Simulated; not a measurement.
# CrSi2Fe2, revPBE: a self-consistent calculation at fixed positions

Program: an electronic-structure code (development build), plane waves with its own PAW datasets. The cell is a known structure type with other elements put in, then strained and with its atoms displaced. It was generated, and needn't be a real material.

## Input

Lengths are in Å, energies in eV and positions fractional. Keys for the starting density, mixing and convergence are left out.

```yaml
crystal:
  lattice:
    - [3.14228, 0.012387, 0.034876]
    - [1.547734, -6.102784, -0.053103]
    - [-0.034303, -0.03672, -3.204807]
  atoms:
    - { symbol: Cr, position: [0.990417, 0.000687, 0.003352] }
    - { symbol: Si, position: [0.211125, 0.569417, 0.995138] }
    - { symbol: Si, position: [0.789532, 0.436472, 0.008549] }
    - { symbol: Fe, position: [0.36003, 0.293276, 0.49729] }
    - { symbol: Fe, position: [0.643428, 0.699277, 0.505203] }
kpoints:
  mp_grid: { grid: [6, 3, 6], shift: [0.5, 0.0, 0.0] }
magnetization:
  spin_polarized: false
scf:
  occupations: { method: fermi_dirac }
  lower_state_search: "off"
hamiltonian:
  pseudopotentials: { kind: paw }
  xc: revpbe
basis:
  ecutwfc: 420
```

## Result

- Free energy: -13615.8695 eV per cell, -2723.1739 eV per atom (its zero depends on the PAW datasets)
- Energy extrapolated to zero smearing: -13615.7194 eV per cell
- Valence electrons: 54
- k-points at the start of the run: 54
- Spin: not polarised

Electrons near each atom are the smooth valence density's integral over a sphere (radii in Å: Cr 1.40, Si 1.40, Fe 1.40). The spheres may overlap, only waves up to 11 Å⁻¹ are summed, and the values aren't ionic charges.

| Atom | Electrons |
|---|---|
| Cr 1 | 13.00 |
| Si 2 | 5.33 |
| Si 3 | 5.35 |
| Fe 4 | 16.14 |
| Fe 5 | 16.26 |

Long-wave Fourier components of the smooth valence density, as its integral over the cell times exp(-iG·r), in electrons:

| h k l | d, Å | Re | Im |
|---|---|---|---|
| 0 1 0 | 6.108 | -1.44 | -0.15 |
| 0 0 1 | 3.204 | -11.3 | -0.05 |
| 0 2 0 | 3.054 | -8.02 | -1.07 |
| 1 0 0 | 3.048 | -4.60 | 0.74 |
| 1 1 0 | 3.037 | -3.20 | 0.35 |
| 0 1 1 | 2.864 | 13.0 | -0.08 |
| 0 1 -1 | 2.811 | 14.1 | 0.38 |
| 1 -1 0 | 2.496 | 26.3 | -0.14 |
| 1 2 0 | 2.478 | 26.9 | 1.14 |
| 1 0 -1 | 2.238 | 19.5 | 0.56 |
| 0 2 1 | 2.236 | 23.5 | 0.37 |
| 1 1 -1 | 2.221 | 17.3 | 0.77 |
| 1 1 1 | 2.188 | 17.8 | 0.30 |
| 0 2 -1 | 2.186 | 22.4 | 0.89 |

This state isn't known to be the ground state.
